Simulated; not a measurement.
# Se6PdNb2, PBE with spin-orbit coupling: a self-consistent calculation at fixed positions

Program: an electronic-structure code (development build), plane waves with its own PAW datasets. The cell is a known structure type with other elements put in, at an estimated volume. It was generated, and needn't be a real material.

## Input

Lengths are in Å, energies in eV and positions fractional. Keys for the starting density, mixing and convergence are left out.

```yaml
crystal:
  lattice:
    - [0.0, 3.461754, 0.0]
    - [6.235283, -1.730877, 0.0]
    - [-1.663821, 1.730877, -9.507286]
  atoms:
    - { symbol: Se, position: [0.01129, 0.78154, 0.75896] }
    - { symbol: Se, position: [0.98871, 0.21846, 0.24104] }
    - { symbol: Pd, position: [0.0, 0.0, 0.0] }
    - { symbol: Se, position: [0.78096, 0.68914, 0.12722] }
    - { symbol: Se, position: [0.21904, 0.31086, 0.87278] }
    - { symbol: Nb, position: [0.31514, 0.92395, 0.29367] }
    - { symbol: Nb, position: [0.68486, 0.07605, 0.70633] }
    - { symbol: Se, position: [0.34127, 0.22245, 0.53991] }
    - { symbol: Se, position: [0.65873, 0.77755, 0.46009] }
kpoints:
  mp_grid: { grid: [5, 3, 2], shift: [0.5, 0.0, 0.5] }
magnetization:
  noncollinear: true
  spin_orbit: true
scf:
  occupations: { method: fermi_dirac }
hamiltonian:
  pseudopotentials: { kind: paw_fr }
  xc: pbe
basis:
  ecutwfc: 420
```

## Result

- Free energy: -48903.2454 eV per cell, -5433.6939 eV per atom (its zero depends on the PAW datasets)
- Energy extrapolated to zero smearing: -48903.2074 eV per cell
- Valence electrons: 140
- k-points at the start of the run: 15
- Spin: spinor wavefunctions, with every site's spin moment under 0.01 μB

Electrons near each atom are the smooth valence density's integral over a sphere (radii in Å: Se 1.40, Pd 1.40, Nb 1.40). The spheres may overlap, only waves up to 11 Å⁻¹ are summed, and the values aren't ionic charges.

| Atom | Electrons |
|---|---|
| Se 1 | 15.04 |
| Se 2 | 15.04 |
| Pd 3 | 17.39 |
| Se 4 | 15.08 |
| Se 5 | 15.08 |
| Nb 6 | 11.35 |
| Nb 7 | 11.35 |
| Se 8 | 15.06 |
| Se 9 | 15.06 |

Long-wave Fourier components of the smooth valence density, as its integral over the cell times exp(-iG·r), in electrons:

| h k l | d, Å | Re | Im |
|---|---|---|---|
| 0 0 1 | 9.507 | 4.04 | 0.00 |
| 0 1 0 | 6.142 | 35.1 | 0.00 |
| 0 1 -1 | 5.619 | -8.37 | 0.00 |
| 0 1 1 | 4.796 | 5.77 | 0.00 |
| 0 0 2 | 4.754 | -5.43 | 0.00 |
| 0 1 -2 | 4.119 | -4.75 | 0.00 |
| 0 1 2 | 3.480 | 4.65 | 0.00 |
| 1 -1 1 | 3.308 | 21.4 | 0.00 |
| 1 0 0 | 3.308 | 21.4 | 0.00 |
| 1 0 1 | 3.256 | 39.8 | 0.00 |
| 1 -1 0 | 3.256 | 39.8 | 0.00 |
| 0 0 3 | 3.169 | -14.2 | 0.00 |
| 0 2 -1 | 3.082 | 24.2 | 0.00 |
| 0 2 0 | 3.071 | -37.2 | 0.00 |

This state isn't known to be the ground state.
